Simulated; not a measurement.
# Ba2CdN2, PBE: a self-consistent calculation at fixed positions

Program: an electronic-structure code (development build), plane waves with its own PAW datasets. The cell is a known structure type with other elements put in, then strained and with its atoms displaced. It was generated, and needn't be a real material.

## Input

Lengths are in Å, energies in eV and positions fractional. Keys for the starting density, mixing and convergence are left out.

```yaml
crystal:
  lattice:
    - [0.002633, 4.315116, 0.014257]
    - [4.254765, 0.002633, -0.03979]
    - [2.191254, 2.13646, -6.745067]
  atoms:
    - { symbol: Ba, position: [0.336062, 0.35418, 0.310751] }
    - { symbol: Ba, position: [0.634957, 0.631931, 0.722365] }
    - { symbol: Cd, position: [0.003575, 0.010981, 0.990227] }
    - { symbol: "N", position: [0.157222, 0.121816, 0.73031] }
    - { symbol: "N", position: [0.849159, 0.820852, 0.300437] }
kpoints:
  mp_grid: { grid: [5, 5, 3], shift: [0.0, 0.5, 0.5] }
magnetization:
  spin_polarized: false
scf:
  occupations: { method: fermi_dirac }
  lower_state_search: "off"
hamiltonian:
  pseudopotentials: { kind: paw }
  xc: pbe
basis:
  ecutwfc: 420
```

## Result

- Free energy: -20921.7648 eV per cell, -4184.3530 eV per atom (its zero depends on the PAW datasets)
- Energy extrapolated to zero smearing: -20921.7543 eV per cell
- Valence electrons: 50
- k-points at the start of the run: 38
- Spin: not polarised

Electrons near each atom are the smooth valence density's integral over a sphere (radii in Å: Ba 1.40, Cd 1.40, N 1.02). The spheres may overlap, only waves up to 11 Å⁻¹ are summed, and the values aren't ionic charges.

| Atom | Electrons |
|---|---|
| Ba 1 | 7.37 |
| Ba 2 | 7.38 |
| Cd 3 | 19.50 |
| N 4 | 4.89 |
| N 5 | 4.60 |

Long-wave Fourier components of the smooth valence density, as its integral over the cell times exp(-iG·r), in electrons:

| h k l | d, Å | Re | Im |
|---|---|---|---|
| 0 0 1 | 6.731 | 11.8 | 1.71 |
| 1 0 0 | 4.117 | 14.5 | -1.02 |
| 1 0 1 | 4.101 | 15.1 | 0.02 |
| 0 1 1 | 4.078 | 15.6 | 0.70 |
| 0 1 0 | 4.035 | 13.9 | -0.49 |
| 0 0 2 | 3.366 | 0.29 | 4.60 |
| 1 0 -1 | 3.121 | 13.8 | -0.31 |
| 0 1 2 | 3.116 | 14.3 | -0.33 |
| 1 0 2 | 3.100 | 14.3 | 1.90 |
| 0 1 -1 | 3.059 | 13.6 | -2.60 |
| 1 1 1 | 3.031 | 27.4 | 0.24 |
| 1 -1 0 | 3.027 | 27.3 | -0.45 |
| 1 -1 -1 | 2.780 | 9.10 | -0.37 |
| 1 1 2 | 2.773 | 10.2 | 0.60 |

This state isn't known to be the ground state.
